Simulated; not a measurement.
# Gd2Cs2Cd2Se6, PBE: a self-consistent calculation at fixed positions

Program: an electronic-structure code (development build), plane waves with its own PAW datasets. The cell is strained, with displaced atoms. It was generated, and needn't be a real material.

## Input

Lengths are in Å, energies in eV and positions fractional. Keys for the starting density, mixing and convergence are left out.

```yaml
crystal:
  lattice:
    - [4.297292, 0.010612, 0.001849]
    - [2.129011, -7.897404, -0.018502]
    - [-0.00482, -0.027375, -11.13184]
  atoms:
    - { symbol: Gd, position: [0.011478, 0.983802, 0.991816] }
    - { symbol: Gd, position: [0.996258, 0.004503, 0.493006] }
    - { symbol: Cs, position: [0.723356, 0.523037, 0.748223] }
    - { symbol: Cs, position: [0.261495, 0.484398, 0.241813] }
    - { symbol: Cd, position: [0.461642, 0.097689, 0.740382] }
    - { symbol: Cd, position: [0.529765, 0.91426, 0.242357] }
    - { symbol: Se, position: [0.383447, 0.23382, 0.947086] }
    - { symbol: Se, position: [0.617934, 0.757441, 0.444885] }
    - { symbol: Se, position: [0.624143, 0.765809, 0.036234] }
    - { symbol: Se, position: [0.389001, 0.257476, 0.545419] }
    - { symbol: Se, position: [0.055318, 0.886831, 0.753072] }
    - { symbol: Se, position: [0.9461, 0.111176, 0.258209] }
kpoints:
  mp_grid: { grid: [4, 3, 2], shift: [0.0, 0.5, 0.5] }
magnetization:
  spin_polarized: false
scf:
  occupations: { method: fermi_dirac }
  lower_state_search: "off"
hamiltonian:
  pseudopotentials: { kind: paw }
  xc: pbe
basis:
  ecutwfc: 420
```

## Result

- Free energy: -79330.8433 eV per cell, -6610.9036 eV per atom (its zero depends on the PAW datasets)
- Energy extrapolated to zero smearing: -79329.9910 eV per cell
- Valence electrons: 190
- k-points at the start of the run: 12
- Spin: not polarised

Electrons near each atom are the smooth valence density's integral over a sphere (radii in Å: Gd 1.40, Cs 1.40, Cd 1.40, Se 1.40). The spheres may overlap, only waves up to 11 Å⁻¹ are summed, and the values aren't ionic charges.

| Atom | Electrons |
|---|---|
| Gd 1 | 15.83 |
| Gd 2 | 15.79 |
| Cs 3 | 6.70 |
| Cs 4 | 6.71 |
| Cd 5 | 18.87 |
| Cd 6 | 18.86 |
| Se 7 | 15.05 |
| Se 8 | 15.04 |
| Se 9 | 15.11 |
| Se 10 | 15.05 |
| Se 11 | 15.10 |
| Se 12 | 15.12 |

Long-wave Fourier components of the smooth valence density, as its integral over the cell times exp(-iG·r), in electrons:

| h k l | d, Å | Re | Im |
|---|---|---|---|
| 0 0 1 | 11.132 | -0.13 | 0.83 |
| 0 1 0 | 7.903 | 75.0 | 0.49 |
| 0 1 1 | 6.459 | 18.1 | 3.40 |
| 0 1 -1 | 6.429 | -14.1 | 5.36 |
| 0 0 2 | 5.566 | 1.04 | 4.24 |
| 0 1 2 | 4.561 | -9.47 | 4.87 |
| 0 1 -2 | 4.540 | -6.23 | -0.67 |
| 1 0 0 | 4.152 | -20.1 | -0.75 |
| 1 1 0 | 4.141 | -16.1 | 2.29 |
| 0 2 0 | 3.951 | 0.61 | 2.88 |
| 1 0 -1 | 3.893 | -15.9 | -0.22 |
| 1 0 1 | 3.888 | 16.3 | -1.77 |
| 1 1 1 | 3.882 | -24.1 | -0.18 |
| 1 1 -1 | 3.881 | 18.5 | -1.12 |

This state isn't known to be the ground state.
